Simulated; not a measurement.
# Lu2V2O8, PBE +U: a self-consistent calculation at fixed positions

Program: an electronic-structure code (development build), plane waves with its own PAW datasets. The cell matches entry 9013520 of the Crystallography Open Database, at 0.995 times its volume per atom.

## Input

Lengths are in Å, energies in eV and positions fractional. Keys for the starting density, mixing and convergence are left out.

```yaml
crystal:
  lattice:
    - [-3.50769352, 3.50769352, 3.11621365]
    - [3.50769352, -3.50769352, 3.11621365]
    - [3.50769352, 3.50769352, -3.11621365]
  atoms:
    - { symbol: Lu, position: [0.875, 0.125, 0.75] }
    - { symbol: Lu, position: [0.125, 0.875, 0.25] }
    - { symbol: V, position: [0.625, 0.375, 0.25] }
    - { symbol: V, position: [0.375, 0.625, 0.75] }
    - { symbol: O, position: [0.6418, 0.205, 0.4368] }
    - { symbol: O, position: [0.205, 0.2682, 0.5632] }
    - { symbol: O, position: [0.2682, 0.205, 0.0632] }
    - { symbol: O, position: [0.205, 0.6418, 0.9368] }
    - { symbol: O, position: [0.3582, 0.795, 0.5632] }
    - { symbol: O, position: [0.795, 0.3582, 0.0632] }
    - { symbol: O, position: [0.7318, 0.795, 0.9368] }
    - { symbol: O, position: [0.795, 0.7318, 0.4368] }
kpoints:
  mp_grid: { grid: [4, 4, 4], shift: [0.5, 0.5, 0.5] }
magnetization:
  spin_polarized: true
scf:
  occupations: { method: gaussian, width: 0.0215 }
hamiltonian:
  pseudopotentials: { kind: paw }
  xc: pbe
  hubbard:
    projectors: all-electron-ortho-atomic
    sites: [{ species: V, l: d, u_eff: 3.07 }]
basis:
  ecutwfc: 420
```

## Result

- Free energy: -39838.2710 eV per cell, -3319.8559 eV per atom (its zero depends on the PAW datasets)
- Energy extrapolated to zero smearing: -39838.2710 eV per cell
- Valence electrons: 124
- k-points at the start of the run: 11
- Spin: collinear, with every site's spin moment under 0.01 μB

Electrons near each atom are the smooth valence density's integral over a sphere (radii in Å: Lu 1.40, V 1.40, O 0.95). The spheres may overlap, only waves up to 11 Å⁻¹ are summed, and the values aren't ionic charges.

| Atom | Electrons |
|---|---|
| Lu 1 | 22.93 |
| Lu 2 | 22.93 |
| V 3 | 15.19 |
| V 4 | 15.19 |
| O 5 | 5.78 |
| O 6 | 5.78 |
| O 7 | 5.78 |
| O 8 | 5.78 |
| O 9 | 5.78 |
| O 10 | 5.78 |
| O 11 | 5.78 |
| O 12 | 5.78 |

Long-wave Fourier components of the smooth valence density, as its integral over the cell times exp(-iG·r), in electrons:

| h k l | d, Å | Re | Im |
|---|---|---|---|
| 0 1 0 | 4.659 | 12.8 | 0.00 |
| 0 1 -1 | 4.659 | -12.8 | 0.00 |
| 1 0 0 | 4.659 | 12.8 | 0.00 |
| 1 0 -1 | 4.659 | 12.8 | 0.00 |
| 1 -1 1 | 3.508 | -60.9 | 0.00 |
| 1 -1 -1 | 3.508 | 60.9 | 0.00 |
| 0 1 1 | 2.802 | 2.61 | 0.00 |
| 0 1 -2 | 2.802 | -2.61 | 0.00 |
| 1 0 1 | 2.802 | -2.61 | 0.00 |
| 1 0 -2 | 2.802 | -2.61 | 0.00 |
| 1 -2 0 | 2.802 | -2.61 | 0.00 |
| 1 -2 1 | 2.802 | -2.61 | 0.00 |
| 2 -1 0 | 2.802 | -2.61 | 0.00 |
| 2 -1 -1 | 2.802 | 2.61 | 0.00 |

This state isn't known to be the ground state.
